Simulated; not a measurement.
# Rh2MnSn, PBE: a self-consistent calculation at fixed positions

Program: an electronic-structure code (development build), plane waves with its own PAW datasets. The cell matches entry 1522970 of the Crystallography Open Database, at 1.045 times its volume per atom.

## Input

Lengths are in Å, energies in eV and positions fractional. Keys for the starting density, mixing and convergence are left out.

```yaml
crystal:
  lattice:
    - [0.0, 3.172163, 3.172163]
    - [3.172163, 0.0, 3.172163]
    - [3.172163, 3.172163, 0.0]
  atoms:
    - { symbol: Rh, position: [0.25, 0.25, 0.25] }
    - { symbol: Rh, position: [0.75, 0.75, 0.75] }
    - { symbol: Mn, position: [0.0, 0.0, 0.0] }
    - { symbol: Sn, position: [0.5, 0.5, 0.5] }
kpoints:
  mp_grid: { grid: [5, 5, 5], shift: [0.0, 0.0, 0.0] }
magnetization:
  spin_polarized: false
scf:
  occupations: { method: fermi_dirac, width: 0.0671 }
  lower_state_search: "off"
hamiltonian:
  pseudopotentials: { kind: paw }
  xc: pbe
basis:
  ecutwfc: 420
```

## Result

- Free energy: -22728.3828 eV per cell, -5682.0957 eV per atom (its zero depends on the PAW datasets)
- Energy extrapolated to zero smearing: -22728.2821 eV per cell
- Valence electrons: 63
- k-points at the start of the run: 10
- Spin: not polarised

Electrons near each atom are the smooth valence density's integral over a sphere (radii in Å: Rh 1.40, Mn 1.40, Sn 1.40). The spheres may overlap, only waves up to 11 Å⁻¹ are summed, and the values aren't ionic charges.

| Atom | Electrons |
|---|---|
| Rh 1 | 16.26 |
| Rh 2 | 16.26 |
| Mn 3 | 14.34 |
| Sn 4 | 12.42 |

Long-wave Fourier components of the smooth valence density, as its integral over the cell times exp(-iG·r), in electrons:

| h k l | d, Å | Re | Im |
|---|---|---|---|
| 0 0 1 | 3.663 | 2.11 | 0.00 |
| 0 1 0 | 3.663 | 2.11 | 0.00 |
| 1 0 0 | 3.663 | 2.11 | 0.00 |
| 1 1 1 | 3.663 | 2.11 | 0.00 |
| 0 1 1 | 3.172 | -3.17 | 0.00 |
| 1 0 1 | 3.172 | -3.17 | 0.00 |
| 1 1 0 | 3.172 | -3.17 | 0.00 |
| 0 1 -1 | 2.243 | 30.0 | 0.00 |
| 1 0 -1 | 2.243 | 30.0 | 0.00 |
| 1 1 2 | 2.243 | 30.0 | 0.00 |
| 1 2 1 | 2.243 | 30.0 | 0.00 |
| 1 -1 0 | 2.243 | 30.0 | 0.00 |
| 2 1 1 | 2.243 | 30.0 | 0.00 |
| 0 1 2 | 1.913 | 2.23 | 0.00 |

This state isn't known to be the ground state.
